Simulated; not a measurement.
# TlGe, r2SCAN: a self-consistent calculation at fixed positions

Program: an electronic-structure code (development build), plane waves with its own PAW datasets. The cell is a known structure type with other elements put in, then strained and with its atoms displaced. It was generated, and needn't be a real material.

## Input

Lengths are in Å, energies in eV and positions fractional. Keys for the starting density, mixing and convergence are left out.

```yaml
crystal:
  lattice:
    - [4.489566, -0.009302, -0.048523]
    - [-0.009302, 4.451209, 0.035617]
    - [-0.048523, 0.035617, 4.470051]
  atoms:
    - { symbol: Tl, position: [0.018905, 0.950843, 0.040878] }
    - { symbol: Ge, position: [0.466468, 0.495605, 0.465232] }
kpoints:
  mp_grid: { grid: [4, 4, 4], shift: [0.5, 0.5, 0.5] }
magnetization:
  spin_polarized: false
scf:
  occupations: { method: fermi_dirac, width: 0.0378 }
  lower_state_search: "off"
hamiltonian:
  pseudopotentials: { kind: paw }
  xc: r2scan
basis:
  ecutwfc: 500
```

## Result

- Free energy: -15759.1765 eV per cell, -7879.5883 eV per atom (its zero depends on the PAW datasets)
- Energy extrapolated to zero smearing: -15759.1758 eV per cell
- Valence electrons: 27
- k-points at the start of the run: 32
- Spin: not polarised

Electrons near each atom are the smooth valence density's integral over a sphere (radii in Å: Tl 1.40, Ge 1.40). The spheres may overlap, only waves up to 11 Å⁻¹ are summed, and the values aren't ionic charges.

| Atom | Electrons |
|---|---|
| Tl 1 | 11.13 |
| Ge 2 | 12.30 |

Long-wave Fourier components of the smooth valence density, as its integral over the cell times exp(-iG·r), in electrons:

| h k l | d, Å | Re | Im |
|---|---|---|---|
| 1 0 0 | 4.489 | -1.81 | -3.52 |
| 0 0 1 | 4.469 | -2.03 | -4.88 |
| 0 1 0 | 4.451 | -2.45 | 2.55 |
| 1 0 -1 | 3.202 | 17.2 | 0.94 |
| 0 1 1 | 3.179 | 16.9 | 2.78 |
| 1 -1 0 | 3.167 | 16.3 | -1.22 |
| 1 1 0 | 3.154 | 16.6 | 3.68 |
| 1 0 1 | 3.133 | 15.6 | 1.42 |
| 0 1 -1 | 3.129 | 15.7 | 2.00 |
| 1 -1 -1 | 2.617 | -2.95 | -0.69 |
| 1 1 -1 | 2.582 | -3.46 | 2.33 |
| 1 1 1 | 2.572 | -2.03 | -4.20 |
| 1 -1 1 | 2.552 | -3.51 | -6.96 |
| 2 0 0 | 2.244 | 11.9 | 2.15 |

This state isn't known to be the ground state.
